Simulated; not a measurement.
# S8Ni4Zn2Si2, PBEsol: a self-consistent calculation at fixed positions

Program: an electronic-structure code (development build), plane waves with its own PAW datasets. The cell is a crystal's, with a point defect. It was generated, and needn't be a real material.

## Input

Lengths are in Å, energies in eV and positions fractional. Keys for the starting density, mixing and convergence are left out.

```yaml
crystal:
  lattice:
    - [7.393473, 0.017935, -0.017551]
    - [0.015434, 6.23181, 0.010017]
    - [-0.014488, 0.009609, 6.056381]
  atoms:
    - { symbol: S, position: [0.250116, 0.184603, 0.340615] }
    - { symbol: Ni, position: [0.253374, 0.828532, 0.838147] }
    - { symbol: Ni, position: [0.749799, 0.163501, 0.324454] }
    - { symbol: Ni, position: [0.743662, 0.822257, 0.831886] }
    - { symbol: Zn, position: [0.994744, 0.338853, 0.843178] }
    - { symbol: Zn, position: [0.501873, 0.65908, 0.350194] }
    - { symbol: Si, position: [0.000957, 0.673948, 0.344553] }
    - { symbol: Si, position: [0.502526, 0.33539, 0.841664] }
    - { symbol: Ni, position: [0.995183, 0.35891, 0.47429] }
    - { symbol: S, position: [0.49013, 0.631939, 0.952043] }
    - { symbol: S, position: [0.995033, 0.675421, 0.989333] }
    - { symbol: S, position: [0.510936, 0.308574, 0.492135] }
    - { symbol: S, position: [0.248763, 0.179774, 0.95234] }
    - { symbol: S, position: [0.242007, 0.815519, 0.453303] }
    - { symbol: S, position: [0.739781, 0.170094, 0.956138] }
    - { symbol: S, position: [0.763781, 0.821764, 0.462323] }
kpoints:
  mp_grid: { grid: [3, 3, 3], shift: [0.0, 0.0, 0.0] }
magnetization:
  spin_polarized: false
scf:
  occupations: { method: tetrahedron }
  lower_state_search: "off"
hamiltonian:
  pseudopotentials: { kind: paw }
  xc: pbesol
total_charge: 1
basis:
  ecutwfc: 420
```

## Result

- Free energy: -38113.9323 eV per cell, -2382.1208 eV per atom (its zero depends on the PAW datasets)
- Valence electrons: 151
- k-points at the start of the run: 14
- Spin: not polarised

Electrons near each atom are the smooth valence density's integral over a sphere (radii in Å: S 1.32, Ni 1.38, Zn 1.40, Si 1.40). The spheres may overlap, only waves up to 11 Å⁻¹ are summed, and the values aren't ionic charges.

| Atom | Electrons |
|---|---|
| S 1 | 5.24 |
| Ni 2 | 17.68 |
| Ni 3 | 17.70 |
| Ni 4 | 17.70 |
| Zn 5 | 11.67 |
| Zn 6 | 11.46 |
| Si 7 | 4.15 |
| Si 8 | 4.23 |
| Ni 9 | 17.77 |
| S 10 | 5.65 |
| S 11 | 5.51 |
| S 12 | 5.54 |
| S 13 | 5.46 |
| S 14 | 5.50 |
| S 15 | 5.54 |
| S 16 | 5.55 |

Long-wave Fourier components of the smooth valence density, as its integral over the cell times exp(-iG·r), in electrons:

| h k l | d, Å | Re | Im |
|---|---|---|---|
| 1 0 0 | 7.393 | 11.3 | 13.2 |
| 0 1 0 | 6.232 | 2.02 | 1.70 |
| 0 0 1 | 6.056 | -5.40 | 9.16 |
| 1 1 0 | 4.777 | 2.68 | -15.0 |
| 1 -1 0 | 4.753 | -18.2 | 26.7 |
| 1 0 -1 | 4.696 | -13.8 | -14.7 |
| 1 0 1 | 4.674 | 6.57 | 2.22 |
| 0 1 1 | 4.350 | -11.3 | 23.3 |
| 0 1 -1 | 4.336 | 31.4 | 14.3 |
| 1 1 -1 | 3.752 | -6.57 | 19.9 |
| 1 -1 -1 | 3.749 | 1.53 | -15.2 |
| 1 1 1 | 3.749 | 5.31 | -8.88 |
| 1 -1 1 | 3.729 | 13.6 | -7.09 |
| 2 0 0 | 3.697 | -14.7 | 0.50 |

This state isn't known to be the ground state.
